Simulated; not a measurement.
# ReLaSr2O6, PBE +U: a self-consistent calculation at fixed positions

Program: an electronic-structure code (development build), plane waves with its own PAW datasets. The cell is a known structure type with other elements put in, at an estimated volume. It was generated, and needn't be a real material.

## Input

Lengths are in Å, energies in eV and positions fractional. Keys for the starting density, mixing and convergence are left out.

```yaml
crystal:
  lattice:
    - [0.0, 4.199818, 4.199818]
    - [4.199818, 0.0, 4.199818]
    - [4.199818, 4.199818, 0.0]
  atoms:
    - { symbol: Re, position: [0.0, 0.0, 0.0] }
    - { symbol: La, position: [0.5, 0.5, 0.5] }
    - { symbol: Sr, position: [0.25, 0.25, 0.25] }
    - { symbol: Sr, position: [0.75, 0.75, 0.75] }
    - { symbol: O, position: [0.75, 0.25, 0.25] }
    - { symbol: O, position: [0.25, 0.75, 0.25] }
    - { symbol: O, position: [0.25, 0.75, 0.75] }
    - { symbol: O, position: [0.75, 0.25, 0.75] }
    - { symbol: O, position: [0.25, 0.25, 0.75] }
    - { symbol: O, position: [0.75, 0.75, 0.25] }
kpoints:
  mp_grid: { grid: [4, 4, 4], shift: [0.0, 0.0, 0.0] }
magnetization:
  spin_polarized: false
scf:
  occupations: { method: fermi_dirac }
  lower_state_search: "off"
hamiltonian:
  pseudopotentials: { kind: paw }
  xc: pbe
  hubbard:
    projectors: all-electron-ortho-atomic
    sites: [{ species: Re, l: d, u_eff: 0.63 }]
basis:
  ecutwfc: 420
```

## Result

- Free energy: -27616.3940 eV per cell, -2761.6394 eV per atom (its zero depends on the PAW datasets)
- Energy extrapolated to zero smearing: -27616.2941 eV per cell
- Valence electrons: 82
- k-points at the start of the run: 8
- Spin: not polarised

Electrons near each atom are the smooth valence density's integral over a sphere (radii in Å: Re 1.40, La 1.40, Sr 1.40, O 0.95). The spheres may overlap, only waves up to 11 Å⁻¹ are summed, and the values aren't ionic charges.

| Atom | Electrons |
|---|---|
| Re 1 | 13.59 |
| La 2 | 9.24 |
| Sr 3 | 7.93 |
| Sr 4 | 7.93 |
| O 5 | 5.69 |
| O 6 | 5.69 |
| O 7 | 5.69 |
| O 8 | 5.69 |
| O 9 | 5.69 |
| O 10 | 5.69 |

Eigenvalues of the Hubbard occupation matrices (for one spin):

- Re 1 5d: 0.43 0.43 0.55 0.55 0.55

Long-wave Fourier components of the smooth valence density, as its integral over the cell times exp(-iG·r), in electrons:

| h k l | d, Å | Re | Im |
|---|---|---|---|
| 0 0 1 | 4.849 | 4.10 | 0.00 |
| 0 1 0 | 4.849 | 4.10 | 0.00 |
| 1 0 0 | 4.849 | 4.10 | 0.00 |
| 1 1 1 | 4.849 | 4.10 | 0.00 |
| 0 1 1 | 4.200 | 15.0 | 0.00 |
| 1 0 1 | 4.200 | 15.0 | 0.00 |
| 1 1 0 | 4.200 | 15.0 | 0.00 |
| 0 1 -1 | 2.970 | 12.2 | 0.00 |
| 1 0 -1 | 2.970 | 12.2 | 0.00 |
| 1 1 2 | 2.970 | 12.2 | 0.00 |
| 1 2 1 | 2.970 | 12.2 | 0.00 |
| 1 -1 0 | 2.970 | 12.2 | 0.00 |
| 2 1 1 | 2.970 | 12.2 | 0.00 |
| 0 1 2 | 2.533 | 3.59 | 0.00 |

This state isn't known to be the ground state.
